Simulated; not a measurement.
# Co3TbGa2, PBE +U: a self-consistent calculation at fixed positions

Program: an electronic-structure code (development build), plane waves with its own PAW datasets. The cell is strained, with displaced atoms. It was generated, and needn't be a real material.

## Input

Lengths are in Å, energies in eV and positions fractional. Keys for the starting density, mixing and convergence are left out.

```yaml
crystal:
  lattice:
    - [4.505335, 7.885343, 0.03108]
    - [-4.467325, 7.863398, 0.097462]
    - [-0.030604, 0.034214, 4.166247]
  atoms:
    - { symbol: Co, position: [0.482736, 0.500117, 0.503758], spin: 3.0 }
    - { symbol: Co, position: [0.520423, 0.008546, 0.4386], spin: 3.0 }
    - { symbol: Co, position: [0.998334, 0.499298, 0.490554], spin: 3.0 }
    - { symbol: Tb, position: [0.990553, 0.008622, 0.99375], spin: 6.0 }
    - { symbol: Ga, position: [0.318957, 0.333752, 0.040212], spin: 0.0 }
    - { symbol: Ga, position: [0.657451, 0.668133, 0.972098], spin: 0.0 }
kpoints:
  mp_grid: { grid: [3, 3, 4], shift: [0.5, 0.0, 0.0] }
magnetization:
  spin_polarized: true
scf:
  occupations: { method: fermi_dirac, width: 0.0159 }
hamiltonian:
  pseudopotentials: { kind: paw }
  xc: pbe
  hubbard:
    projectors: all-electron-ortho-atomic
    sites:
      - { species: Co, l: d, u_eff: 6.5 }
      - { species: Tb, l: f, u_eff: 7.26 }
basis:
  ecutwfc: 420
```

## Result

- Free energy: -32872.4885 eV per cell, -5478.7481 eV per atom (its zero depends on the PAW datasets)
- Energy extrapolated to zero smearing: -32872.4868 eV per cell
- Valence electrons: 96
- k-points at the start of the run: 19
- Spin: collinear
- Total spin moment of the cell: about 11.8 μB

Electrons near each atom are the smooth valence density's integral over a sphere (radii in Å: Co 1.39, Tb 1.40, Ga 1.40). The spheres may overlap, only waves up to 11 Å⁻¹ are summed, and the values aren't ionic charges. The spin moments are the program's own, from other spheres that don't overlap.

| Atom | Electrons | Spin moment, μB |
|---|---|---|
| Co 1 | 15.83 | 2.07 |
| Co 2 | 15.85 | 2.04 |
| Co 3 | 15.84 | 2.06 |
| Tb 4 | 16.73 | 5.16 |
| Ga 5 | 11.50 | 0.01 |
| Ga 6 | 11.46 | 0.00 |

Long-wave Fourier components of the smooth valence density, as its integral over the cell times exp(-iG·r), in electrons:

| h k l | d, Å | Re | Im |
|---|---|---|---|
| 1 1 0 | 7.873 | -11.4 | 3.68 |
| 1 0 0 | 7.812 | -10.6 | 0.63 |
| 0 1 0 | 7.779 | -11.2 | -1.79 |
| 2 1 0 | 4.541 | 20.9 | -4.02 |
| 1 2 0 | 4.521 | 21.9 | 2.78 |
| 1 -1 0 | 4.486 | 21.2 | 5.99 |
| 0 0 1 | 4.165 | -7.58 | -6.19 |
| 2 2 0 | 3.937 | 45.4 | -2.74 |
| 2 0 0 | 3.906 | 44.4 | -0.20 |
| 0 2 0 | 3.889 | 45.4 | -2.78 |
| 1 1 1 | 3.707 | 20.3 | 3.10 |
| 0 1 1 | 3.704 | 14.4 | -3.58 |
| 1 0 -1 | 3.683 | 19.4 | -4.68 |
| 1 0 1 | 3.668 | 13.3 | 4.55 |

This state isn't known to be the ground state. An open f shell has many self-consistent states, and a run often ends in a higher one.
